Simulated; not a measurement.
# YTe, a composed functional: a self-consistent calculation at fixed positions

Program: an electronic-structure code (development build), plane waves with its own PAW datasets. The cell is strained, with displaced atoms. It was generated, and needn't be a real material.

## Input

Lengths are in Å, energies in eV and positions fractional. Keys for the starting density, mixing and convergence are left out.

```yaml
crystal:
  lattice:
    - [-0.063318, 2.983596, 3.012532]
    - [3.098768, -0.02703, 2.976244]
    - [3.10094, 2.94948, -0.029202]
  atoms:
    - { symbol: "Y", position: [0.987209, 0.068436, 0.991059] }
    - { symbol: Te, position: [0.515774, 0.501441, 0.40663] }
kpoints:
  mp_grid: { grid: [3, 3, 3], shift: [0, 0, 0] }
magnetization:
  spin_polarized: false
scf:
  occupations: { method: gaussian, width: 0.077 }
hamiltonian:
  pseudopotentials: { kind: paw }
  xc: { preset: r2scan0, exx: 0.164 }
basis:
  ecutwfc: 500
```

## Result

The hybrid ran on the mesh above. Its free energy and density were then corrected to a 5×5×5 mesh, by adding the change that an r2SCAN run showed between the two meshes.

- Free energy: -10856.6301 eV per cell, -5428.3150 eV per atom (its zero depends on the PAW datasets)
- Valence electrons: 27
- k-points at the start of the run: 14
- Spin: not polarised

Electrons near each atom are the smooth valence density's integral over a sphere (radii in Å: Y 1.40, Te 1.40). The spheres may overlap, only waves up to 11 Å⁻¹ are summed, and the values aren't ionic charges.

| Atom | Electrons |
|---|---|
| Y 1 | 8.97 |
| Te 2 | 14.42 |

Long-wave Fourier components of the smooth valence density, as its integral over the cell times exp(-iG·r), in electrons:

| h k l | d, Å | Re | Im |
|---|---|---|---|
| 1 0 0 | 3.558 | -4.58 | 1.59 |
| 0 0 1 | 3.506 | -2.75 | -5.62 |
| 0 1 0 | 3.504 | -5.13 | -2.49 |
| 1 1 1 | 3.463 | -3.58 | -6.70 |
| 0 1 1 | 3.131 | 13.3 | 3.29 |
| 1 1 0 | 3.009 | 14.3 | -2.81 |
| 1 0 1 | 2.980 | 13.4 | 5.07 |
| 1 0 -1 | 2.193 | 8.53 | -4.18 |
| 1 -1 0 | 2.180 | 9.49 | 1.00 |
| 1 2 1 | 2.146 | 8.28 | 0.83 |
| 1 1 2 | 2.137 | 6.29 | 4.96 |
| 2 1 1 | 2.119 | 9.11 | 1.72 |
| 0 1 -1 | 2.115 | 8.14 | -5.10 |
| 1 -1 -1 | 1.894 | -1.95 | 4.46 |

This state isn't known to be the ground state.
